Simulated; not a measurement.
# O2HgCs2, r2SCANh: a self-consistent calculation at fixed positions

Program: an electronic-structure code (development build), plane waves with its own PAW datasets. The cell is strained, with displaced atoms. It was generated, and needn't be a real material.

## Input

Lengths are in Å, energies in eV and positions fractional. Keys for the starting density, mixing and convergence are left out.

```yaml
crystal:
  lattice:
    - [-0.050626, 4.350333, 0.026164]
    - [4.369715, -0.050626, -0.006528]
    - [2.170432, 2.106217, -7.171118]
  atoms:
    - { symbol: O, position: [0.162648, 0.150027, 0.720096] }
    - { symbol: O, position: [0.803445, 0.875932, 0.266422] }
    - { symbol: Hg, position: [0.043666, 0.988803, 0.9907] }
    - { symbol: Cs, position: [0.314345, 0.356797, 0.303549] }
    - { symbol: Cs, position: [0.641409, 0.650485, 0.712295] }
kpoints:
  mp_grid: { grid: [3, 3, 2], shift: [0, 0, 0] }
magnetization:
  spin_polarized: false
scf:
  occupations: { method: fermi_dirac, width: 0.0636 }
hamiltonian:
  pseudopotentials: { kind: paw }
  xc: r2scanh
basis:
  ecutwfc: 500
```

## Result

The hybrid ran on the mesh above. Its free energy and density were then corrected to a 4×4×3 mesh, by adding the change that an r2SCAN run showed between the two meshes.

- Free energy: -26335.6135 eV per cell, -5267.1227 eV per atom (its zero depends on the PAW datasets)
- Valence electrons: 50
- k-points at the start of the run: 10
- Spin: not polarised

Electrons near each atom are the smooth valence density's integral over a sphere (radii in Å: O 0.95, Hg 1.40, Cs 1.40). The spheres may overlap, only waves up to 11 Å⁻¹ are summed, and the values aren't ionic charges.

| Atom | Electrons |
|---|---|
| O 1 | 5.63 |
| O 2 | 5.57 |
| Hg 3 | 18.87 |
| Cs 4 | 6.70 |
| Cs 5 | 6.70 |

Long-wave Fourier components of the smooth valence density, as the integral over the cell of the density times exp(-iG·r), in electrons:

| h k l | d, Å | Re | Im |
|---|---|---|---|
| 0 0 1 | 7.181 | 12.3 | 1.15 |
| 0 1 1 | 4.183 | 16.5 | 2.14 |
| 1 0 0 | 4.176 | 14.4 | -4.40 |
| 0 1 0 | 4.176 | 16.4 | 0.65 |
| 1 0 1 | 4.149 | 17.2 | -2.57 |
| 0 0 2 | 3.590 | -2.70 | 1.49 |
| 1 0 -1 | 3.239 | 9.87 | -3.68 |
| 0 1 2 | 3.232 | 11.3 | 1.64 |
| 0 1 -1 | 3.223 | 11.5 | 1.35 |
| 1 0 2 | 3.200 | 12.7 | -3.05 |
| 1 -1 0 | 3.119 | 27.3 | -1.66 |
| 1 1 1 | 3.047 | 27.4 | -0.84 |
| 1 -1 -1 | 2.872 | 5.48 | -5.66 |
| 1 -1 1 | 2.849 | 11.5 | -3.22 |

This state isn't known to be the ground state.
